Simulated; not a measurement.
# Au2Pb4, r2SCAN: a self-consistent calculation at fixed positions

Program: an electronic-structure code (development build), plane waves with its own PAW datasets. The cell is strained, with displaced atoms. It was generated, and needn't be a real material.

## Input

Lengths are in Å, energies in eV and positions fractional. Keys for the starting density, mixing and convergence are left out.

```yaml
crystal:
  lattice:
    - [0.035872, -0.013932, 5.639167]
    - [3.594134, -3.267388, 2.851836]
    - [3.714709, 3.423836, -2.805375]
  atoms:
    - { symbol: Au, position: [0.23374, 0.057346, 0.973745] }
    - { symbol: Au, position: [0.777368, 0.962685, 0.980776] }
    - { symbol: Pb, position: [0.661159, 0.541121, 0.79016] }
    - { symbol: Pb, position: [0.213552, 0.182315, 0.467749] }
    - { symbol: Pb, position: [0.335222, 0.457789, 0.137402] }
    - { symbol: Pb, position: [0.786921, 0.805426, 0.449849] }
kpoints:
  mp_grid: { grid: [4, 4, 4], shift: [0.5, 0.5, 0.0] }
magnetization:
  spin_polarized: false
scf:
  occupations: { method: fermi_dirac, width: 0.068 }
  lower_state_search: "off"
hamiltonian:
  pseudopotentials: { kind: paw }
  xc: r2scan
basis:
  ecutwfc: 500
```

## Result

- Free energy: -74008.6172 eV per cell, -12334.7695 eV per atom (its zero depends on the PAW datasets)
- Energy extrapolated to zero smearing: -74008.5998 eV per cell
- Valence electrons: 94
- k-points at the start of the run: 32
- Spin: not polarised

Electrons near each atom are the smooth valence density's integral over a sphere (radii in Å: Au 1.40, Pb 1.40). The spheres may overlap, only waves up to 11 Å⁻¹ are summed, and the values aren't ionic charges.

| Atom | Electrons |
|---|---|
| Au 1 | 18.11 |
| Au 2 | 18.02 |
| Pb 3 | 12.15 |
| Pb 4 | 12.15 |
| Pb 5 | 12.21 |
| Pb 6 | 12.15 |

Long-wave Fourier components of the smooth valence density, as its integral over the cell times exp(-iG·r), in electrons:

| h k l | d, Å | Re | Im |
|---|---|---|---|
| 0 0 1 | 5.040 | 20.1 | 1.21 |
| 0 1 0 | 4.819 | 17.2 | -1.63 |
| 1 1 0 | 4.491 | -15.7 | -0.05 |
| 1 0 -1 | 4.436 | 8.13 | -1.38 |
| 1 1 -1 | 4.319 | -4.09 | 0.91 |
| 1 0 0 | 4.295 | -1.76 | -0.26 |
| 0 1 1 | 3.651 | 8.83 | -2.37 |
| 0 1 -1 | 3.336 | 13.4 | -2.62 |
| 1 1 1 | 2.837 | 21.7 | 6.65 |
| 2 1 -1 | 2.819 | 2.62 | 0.90 |
| 1 0 -2 | 2.815 | 18.7 | -8.98 |
| 1 2 0 | 2.762 | -21.4 | 0.69 |
| 1 -1 -1 | 2.730 | -7.84 | 3.76 |
| 1 0 1 | 2.708 | -11.9 | -3.38 |

This state isn't known to be the ground state.
